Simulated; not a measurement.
# NiSb, PBE: a self-consistent calculation at fixed positions

Program: an electronic-structure code (development build), plane waves with its own PAW datasets. The cell is a known structure type with other elements put in, at an estimated volume. It was generated, and needn't be a real material.

## Input

Lengths are in Å, energies in eV and positions fractional. Keys for the starting density, mixing and convergence are left out.

```yaml
crystal:
  lattice:
    - [0.0, 2.68027362, 2.68027362]
    - [2.68027362, 0.0, 2.68027362]
    - [2.68027362, 2.68027362, 0.0]
  atoms:
    - { symbol: Ni, position: [0.0, 0.0, 0.0], spin: 3.0 }
    - { symbol: Sb, position: [0.5, 0.5, 0.5] }
kpoints:
  mp_grid: { grid: [6, 6, 6], shift: [0.0, 0.0, 0.0] }
magnetization:
  spin_polarized: true
scf:
  occupations: { method: fermi_dirac, width: 0.0329 }
hamiltonian:
  pseudopotentials: { kind: paw }
  xc: pbe
basis:
  ecutwfc: 420
```

## Result

- Free energy: -12324.1272 eV per cell, -6162.0636 eV per atom (its zero depends on the PAW datasets)
- Energy extrapolated to zero smearing: -12324.1210 eV per cell
- Valence electrons: 33
- k-points at the start of the run: 16
- Spin: collinear, with every site's spin moment under 0.01 μB

Electrons near each atom are the smooth valence density's integral over a sphere (radii in Å: Ni 1.38, Sb 1.40). The spheres may overlap, only waves up to 11 Å⁻¹ are summed, and the values aren't ionic charges.

| Atom | Electrons |
|---|---|
| Ni 1 | 17.64 |
| Sb 2 | 13.17 |

Long-wave Fourier components of the smooth valence density, as its integral over the cell times exp(-iG·r), in electrons:

| h k l | d, Å | Re | Im |
|---|---|---|---|
| 0 0 1 | 3.095 | 4.76 | 0.00 |
| 0 1 0 | 3.095 | 4.76 | 0.00 |
| 1 0 0 | 3.095 | 4.76 | 0.00 |
| 1 1 1 | 3.095 | 4.76 | 0.00 |
| 0 1 1 | 2.680 | 20.8 | 0.00 |
| 1 0 1 | 2.680 | 20.8 | 0.00 |
| 1 1 0 | 2.680 | 20.8 | 0.00 |
| 0 1 -1 | 1.895 | 15.5 | 0.00 |
| 1 0 -1 | 1.895 | 15.5 | 0.00 |
| 1 1 2 | 1.895 | 15.5 | 0.00 |
| 1 -1 0 | 1.895 | 15.5 | 0.00 |
| 1 2 1 | 1.895 | 15.5 | 0.00 |
| 2 1 1 | 1.895 | 15.5 | 0.00 |
| 0 1 2 | 1.616 | 4.15 | 0.00 |

This state isn't known to be the ground state.
